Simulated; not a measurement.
# Co4Y2, r2SCAN0: a self-consistent calculation at fixed positions

Program: an electronic-structure code (development build), plane waves with its own PAW datasets. The cell is a known structure type with other elements put in, at an estimated volume. It was generated, and needn't be a real material.

## Input

Lengths are in Å, energies in eV and positions fractional. Keys for the starting density, mixing and convergence are left out.

```yaml
crystal:
  lattice:
    - [0.0, 3.659166, 3.659166]
    - [3.659166, 0.0, 3.659166]
    - [3.659166, 3.659166, 0.0]
  atoms:
    - { symbol: Co, position: [0.625, 0.625, 0.625] }
    - { symbol: Co, position: [0.125, 0.625, 0.625] }
    - { symbol: Co, position: [0.625, 0.625, 0.125] }
    - { symbol: Co, position: [0.625, 0.125, 0.625] }
    - { symbol: "Y", position: [0.0, 0.0, 0.0] }
    - { symbol: "Y", position: [0.25, 0.25, 0.25] }
kpoints:
  mp_grid: { grid: [3, 3, 3], shift: [0, 0, 0] }
magnetization:
  spin_polarized: false
scf:
  occupations: { method: fermi_dirac }
hamiltonian:
  pseudopotentials: { kind: paw }
  xc: r2scan0
basis:
  ecutwfc: 500
```

## Result

The hybrid ran on the mesh above. Its free energy and density were then corrected to a 4×4×4 mesh, by adding the change that an r2SCAN run showed between the two meshes.

- Free energy: -28228.1030 eV per cell, -4704.6838 eV per atom (its zero depends on the PAW datasets)
- Valence electrons: 90
- k-points at the start of the run: 4
- Spin: not polarised

Electrons near each atom are the smooth valence density's integral over a sphere (radii in Å: Co 1.39, Y 1.40). The spheres may overlap, only waves up to 11 Å⁻¹ are summed, and the values aren't ionic charges.

| Atom | Electrons |
|---|---|
| Co 1 | 16.73 |
| Co 2 | 16.73 |
| Co 3 | 16.73 |
| Co 4 | 16.73 |
| Y 5 | 8.93 |
| Y 6 | 8.93 |

Long-wave Fourier components of the smooth valence density, as its integral over the cell times exp(-iG·r), in electrons:

| h k l | d, Å | Re | Im |
|---|---|---|---|
| 0 1 0 | 4.225 | -13.4 | 13.4 |
| 1 0 0 | 4.225 | -13.4 | 13.4 |
| 0 0 1 | 4.225 | -13.4 | 13.4 |
| 1 1 1 | 4.225 | -13.4 | -13.4 |
| 1 -1 0 | 2.587 | 8.54 | 0.00 |
| 0 1 -1 | 2.587 | 8.54 | 0.00 |
| 1 0 -1 | 2.587 | 8.54 | 0.00 |
| 1 2 1 | 2.587 | 8.54 | 0.00 |
| 2 1 1 | 2.587 | 8.54 | 0.00 |
| 1 1 2 | 2.587 | 8.54 | 0.00 |
| 1 -1 1 | 2.207 | 18.1 | -18.1 |
| 1 -1 -1 | 2.207 | 18.1 | 18.1 |
| 0 2 1 | 2.207 | 18.1 | 18.1 |
| 1 1 -1 | 2.207 | 18.1 | -18.1 |

This state isn't known to be the ground state.
